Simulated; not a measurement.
# Si4Zr2, r2SCAN0: a self-consistent calculation at fixed positions

Program: an electronic-structure code (development build), plane waves with its own PAW datasets. The cell is strained, with displaced atoms. It was generated, and needn't be a real material.

## Input

Lengths are in Å, energies in eV and positions fractional. Keys for the starting density, mixing and convergence are left out.

```yaml
crystal:
  lattice:
    - [3.710025, -0.019115, 0.07477]
    - [1.893013, -7.437042, 0.067801]
    - [-0.074084, 0.01516, -3.50137]
  atoms:
    - { symbol: Si, position: [0.43589, 0.100616, 0.756014] }
    - { symbol: Si, position: [0.531088, 0.88888, 0.240311] }
    - { symbol: Zr, position: [0.12624, 0.783953, 0.730801] }
    - { symbol: Zr, position: [0.912799, 0.220155, 0.224414] }
    - { symbol: Si, position: [0.759885, 0.498405, 0.729447] }
    - { symbol: Si, position: [0.216629, 0.487162, 0.267446] }
kpoints:
  mp_grid: { grid: [3, 2, 3], shift: [0, 0, 0] }
magnetization:
  spin_polarized: false
scf:
  occupations: { method: gaussian, width: 0.0747 }
hamiltonian:
  pseudopotentials: { kind: paw }
  xc: r2scan0
basis:
  ecutwfc: 500
```

## Result

The hybrid ran on the mesh above. Its free energy and density were then corrected to a 5×3×5 mesh, by adding the change that an r2SCAN run showed between the two meshes.

- Free energy: -10947.7114 eV per cell, -1824.6186 eV per atom (its zero depends on the PAW datasets)
- Valence electrons: 40
- k-points at the start of the run: 10
- Spin: not polarised

Electrons near each atom are the smooth valence density's integral over a sphere (radii in Å: Si 1.40, Zr 1.40). The spheres may overlap, only waves up to 11 Å⁻¹ are summed, and the values aren't ionic charges.

| Atom | Electrons |
|---|---|
| Si 1 | 3.78 |
| Si 2 | 3.80 |
| Zr 3 | 10.24 |
| Zr 4 | 10.31 |
| Si 5 | 3.64 |
| Si 6 | 3.64 |

Long-wave Fourier components of the smooth valence density, as its integral over the cell times exp(-iG·r), in electrons:

| h k l | d, Å | Re | Im |
|---|---|---|---|
| 0 1 0 | 7.427 | 2.77 | -0.19 |
| 0 2 0 | 3.713 | -9.37 | 0.74 |
| 1 1 0 | 3.606 | 7.21 | -2.06 |
| 1 0 0 | 3.589 | 8.48 | -1.71 |
| 0 0 1 | 3.499 | 0.05 | 0.01 |
| 0 1 -1 | 3.175 | 11.2 | -1.94 |
| 0 1 1 | 3.155 | -10.2 | -1.48 |
| 1 2 0 | 2.982 | -6.24 | 0.74 |
| 1 -1 0 | 2.954 | -6.69 | 0.49 |
| 1 1 -1 | 2.566 | 5.30 | -1.82 |
| 0 2 -1 | 2.557 | 2.02 | -0.68 |
| 1 0 -1 | 2.554 | -4.82 | 1.56 |
| 0 2 1 | 2.536 | -2.67 | -0.35 |
| 0 3 0 | 2.476 | -6.43 | 0.01 |

This state isn't known to be the ground state.
